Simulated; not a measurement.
# TaCuN2, PBE +U: a self-consistent calculation at fixed positions

Program: an electronic-structure code (development build), plane waves with its own PAW datasets. The cell is a slab in vacuum. It was generated, and needn't be a real material.

## Input

Lengths are in Å, energies in eV and positions fractional. Keys for the starting density, mixing and convergence are left out.

```yaml
crystal:
  lattice:
    - [3.084516, 0.0, 0.0]
    - [0.110674, 6.129894, 0.0]
    - [0.0, 0.0, 19.18755697]
  atoms:
    - { symbol: Ta, position: [0.03877, 0.641841, 0.55512377] }
    - { symbol: Cu, position: [0.542811, 0.096222, 0.55700457] }
    - { symbol: "N", position: [0.049462, 0.668212, 0.44299543] }
    - { symbol: "N", position: [0.553714, 0.444301, 0.5220627] }
  symmetry: { detect: false, time_reversal: true }
kpoints:
  mp_grid: { grid: [6, 3, 1], shift: [0.0, 0.5, 0.0] }
magnetization:
  spin_polarized: true
scf:
  occupations: { method: fermi_dirac }
  lower_state_search: "off"
hamiltonian:
  pseudopotentials: { kind: paw }
  xc: pbe
  hubbard:
    projectors: all-electron-ortho-atomic
    sites: [{ species: Cu, l: d, u_eff: 2.03 }]
efield:
  axis: 3
  dipole_correction: true
  amplitude: -0.236
basis:
  ecutwfc: 420
```

## Result

- Free energy: -17318.5068 eV per cell, -4329.6267 eV per atom (its zero depends on the PAW datasets)
- Energy extrapolated to zero smearing: -17318.4623 eV per cell
- Valence electrons: 42
- k-points at the start of the run: 10
- Spin: collinear
- Total spin moment of the cell: about 1.5 μB

Electrons near each atom are the smooth valence density's integral over a sphere (radii in Å: Ta 1.40, Cu 1.40, N 1.02). The spheres may overlap, only waves up to 11 Å⁻¹ are summed, and the values aren't ionic charges. The spin moments are the program's own, from other spheres that don't overlap.

| Atom | Electrons | Spin moment, μB |
|---|---|---|
| Ta 1 | 11.20 | -0.09 |
| Cu 2 | 18.06 | 0.02 |
| N 3 | 4.26 | 1.23 |
| N 4 | 4.72 | 0.14 |

Eigenvalues of the Hubbard occupation matrices (spin up; spin down):

- Cu 2 3d: 0.96 0.98 0.99 0.99 1.00; 0.96 0.98 0.98 0.99 1.00

Long-wave Fourier components of the smooth valence density, as the integral over the cell of the density times exp(-iG·r), in electrons:

| h k l | d, Å | Re | Im |
|---|---|---|---|
| 0 0 1 | 19.188 | -39.2 | 9.82 |
| 0 0 2 | 9.594 | 31.3 | -17.8 |
| 0 0 3 | 6.396 | -20.3 | 22.7 |
| 0 1 0 | 6.130 | 1.36 | 0.61 |
| 0 1 1 | 5.839 | 1.28 | 2.65 |
| 0 1 -1 | 5.839 | -3.43 | -3.51 |
| 0 1 2 | 5.165 | -4.18 | -5.67 |
| 0 1 -2 | 5.165 | 4.67 | 5.64 |
| 0 0 4 | 4.797 | 8.30 | -24.2 |
| 0 1 3 | 4.426 | 7.00 | 7.79 |
| 0 1 -3 | 4.426 | -4.90 | -6.85 |
| 0 0 5 | 3.837 | 2.61 | 22.6 |
| 0 1 4 | 3.778 | -9.34 | -8.51 |
| 0 1 -4 | 3.778 | 4.05 | 7.14 |

This state isn't known to be the ground state.
